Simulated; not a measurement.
# Mg2C2O6N, r2SCAN: a self-consistent calculation at fixed positions

Program: an electronic-structure code (development build), plane waves with its own PAW datasets. The cell is a crystal's, with a point defect. It was generated, and needn't be a real material.

## Input

Lengths are in Å, energies in eV and positions fractional. Keys for the starting density, mixing and convergence are left out.

```yaml
crystal:
  lattice:
    - [2.129501, 4.103668, 0.031497]
    - [-2.54086, 4.341166, 0.052746]
    - [0.114163, -2.762398, 5.169073]
  atoms:
    - { symbol: Mg, position: [0.971262, 0.998305, 0.986253] }
    - { symbol: Mg, position: [0.511645, 0.494692, 0.514097] }
    - { symbol: C, position: [0.242808, 0.249908, 0.731551] }
    - { symbol: C, position: [0.734801, 0.74052, 0.256234] }
    - { symbol: O, position: [0.492234, 0.00024, 0.732063] }
    - { symbol: O, position: [0.262536, 0.551435, 0.750153] }
    - { symbol: O, position: [0.03732, 0.230122, 0.770392] }
    - { symbol: O, position: [0.46958, 0.051454, 0.257173] }
    - { symbol: O, position: [0.750378, 0.485668, 0.249135] }
    - { symbol: O, position: [0.040439, 0.756429, 0.264049] }
    - { symbol: "N", position: [0.019429, 0.123309, 0.449941] }
kpoints:
  mp_grid: { grid: [5, 5, 4], shift: [0.0, 0.5, 0.0] }
magnetization:
  spin_polarized: false
scf:
  occupations: { method: cold, width: 0.0158 }
  lower_state_search: "off"
hamiltonian:
  pseudopotentials: { kind: paw }
  xc: r2scan
basis:
  ecutwfc: 500
```

## Result

- Free energy: -8144.2754 eV per cell, -740.3887 eV per atom (its zero depends on the PAW datasets)
- Energy extrapolated to zero smearing: -8144.2755 eV per cell
- Valence electrons: 69
- k-points at the start of the run: 51
- Spin: not polarised

Electrons near each atom are the smooth valence density's integral over a sphere (radii in Å: Mg 1.40, C 1.06, O 0.95, N 1.02). The spheres may overlap, only waves up to 11 Å⁻¹ are summed, and the values aren't ionic charges.

| Atom | Electrons |
|---|---|
| Mg 1 | 9.10 |
| Mg 2 | 9.40 |
| C 3 | 6.88 |
| C 4 | 5.39 |
| O 5 | 6.29 |
| O 6 | 5.79 |
| O 7 | 6.31 |
| O 8 | 5.86 |
| O 9 | 6.06 |
| O 10 | 5.82 |
| N 11 | 4.84 |

Long-wave Fourier components of the smooth valence density, as its integral over the cell times exp(-iG·r), in electrons:

| h k l | d, Å | Re | Im |
|---|---|---|---|
| 0 0 1 | 5.196 | -5.28 | 0.18 |
| 0 1 0 | 4.122 | 3.57 | -3.50 |
| 1 1 -1 | 4.041 | -1.01 | 3.55 |
| 1 0 0 | 3.796 | 2.67 | -2.18 |
| 1 1 0 | 3.732 | 5.97 | -2.37 |
| 0 1 -1 | 3.708 | 1.82 | 2.01 |
| 1 0 -1 | 3.492 | -0.95 | 2.69 |
| 0 1 1 | 2.898 | 19.5 | 2.17 |
| 1 1 -2 | 2.831 | 22.9 | -2.72 |
| 1 0 1 | 2.764 | 22.5 | 0.15 |
| 0 0 2 | 2.598 | -11.7 | 2.61 |
| 1 1 1 | 2.528 | -1.35 | 2.89 |
| 1 2 -1 | 2.514 | 7.74 | 6.74 |
| 0 1 -2 | 2.495 | 0.00 | -4.52 |

This state isn't known to be the ground state.
